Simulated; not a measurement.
# Ge6Co6Zr, a composed functional: a self-consistent calculation at fixed positions

Program: an electronic-structure code (development build), plane waves with its own PAW datasets. The cell is a crystal's, with a point defect. It was generated, and needn't be a real material.

## Input

Lengths are in Å, energies in eV and positions fractional. Keys for the starting density, mixing and convergence are left out.

```yaml
crystal:
  lattice:
    - [2.511558, 4.272509, -0.055882]
    - [-2.37122, 4.191485, -0.050841]
    - [-0.007777, -0.095061, 7.949934]
  atoms:
    - { symbol: Ge, position: [0.337217, 0.327991, 0.996996] }
    - { symbol: Co, position: [0.646943, 0.68607, 0.007929] }
    - { symbol: Ge, position: [0.995285, 0.982619, 0.337938] }
    - { symbol: Ge, position: [0.015725, 0.990581, 0.654216] }
    - { symbol: Zr, position: [0.996116, 0.997829, 0.995845] }
    - { symbol: Co, position: [0.501532, 0.48952, 0.243845] }
    - { symbol: Co, position: [0.513006, 0.998348, 0.259851] }
    - { symbol: Co, position: [0.992704, 0.502175, 0.25549] }
    - { symbol: Co, position: [0.006671, 0.50147, 0.759648] }
    - { symbol: Ge, position: [0.47286, 0.015141, 0.757238] }
    - { symbol: Co, position: [0.493264, 0.523027, 0.73651] }
    - { symbol: Ge, position: [0.314418, 0.348259, 0.493369] }
    - { symbol: Ge, position: [0.690327, 0.650684, 0.499137] }
kpoints:
  mp_grid: { grid: [4, 4, 3], shift: [0.0, 0.5, 0.0] }
magnetization:
  spin_polarized: false
scf:
  occupations: { method: cold, width: 0.2507 }
  lower_state_search: "off"
hamiltonian:
  pseudopotentials: { kind: paw }
  xc: { exchange: rpbe, correlation: pbe }
basis:
  ecutwfc: 420
```

## Result

- Free energy: -60781.0122 eV per cell, -4675.4625 eV per atom (its zero depends on the PAW datasets)
- Energy extrapolated to zero smearing: -60781.0398 eV per cell
- Valence electrons: 198
- k-points at the start of the run: 24
- Spin: not polarised

Electrons near each atom are the smooth valence density's integral over a sphere (radii in Å: Ge 1.40, Co 1.39, Zr 1.40). The spheres may overlap, only waves up to 11 Å⁻¹ are summed, and the values aren't ionic charges.

| Atom | Electrons |
|---|---|
| Ge 1 | 13.57 |
| Co 2 | 17.03 |
| Ge 3 | 13.35 |
| Ge 4 | 13.37 |
| Zr 5 | 10.13 |
| Co 6 | 17.27 |
| Co 7 | 17.30 |
| Co 8 | 17.33 |
| Co 9 | 17.37 |
| Ge 10 | 13.77 |
| Co 11 | 17.34 |
| Ge 12 | 13.43 |
| Ge 13 | 13.40 |

Long-wave Fourier components of the smooth valence density, as its integral over the cell times exp(-iG·r), in electrons:

| h k l | d, Å | Re | Im |
|---|---|---|---|
| 0 0 1 | 7.948 | -1.23 | -4.45 |
| 1 0 0 | 4.289 | -18.2 | 0.26 |
| 1 1 0 | 4.229 | -20.1 | -1.45 |
| 0 1 0 | 4.168 | -25.5 | 5.86 |
| 0 0 2 | 3.974 | -35.5 | 2.01 |
| 1 0 -1 | 3.796 | -15.3 | -1.45 |
| 1 1 -1 | 3.772 | -9.97 | -6.62 |
| 1 0 1 | 3.753 | -2.33 | 5.87 |
| 0 1 -1 | 3.708 | -1.74 | 4.81 |
| 1 1 1 | 3.696 | -1.93 | 0.54 |
| 0 1 1 | 3.675 | -3.19 | -0.47 |
| 1 0 -2 | 2.935 | -0.78 | -0.02 |
| 1 1 -2 | 2.932 | 2.71 | 5.59 |
| 1 0 2 | 2.896 | 0.66 | 6.43 |

This state isn't known to be the ground state.
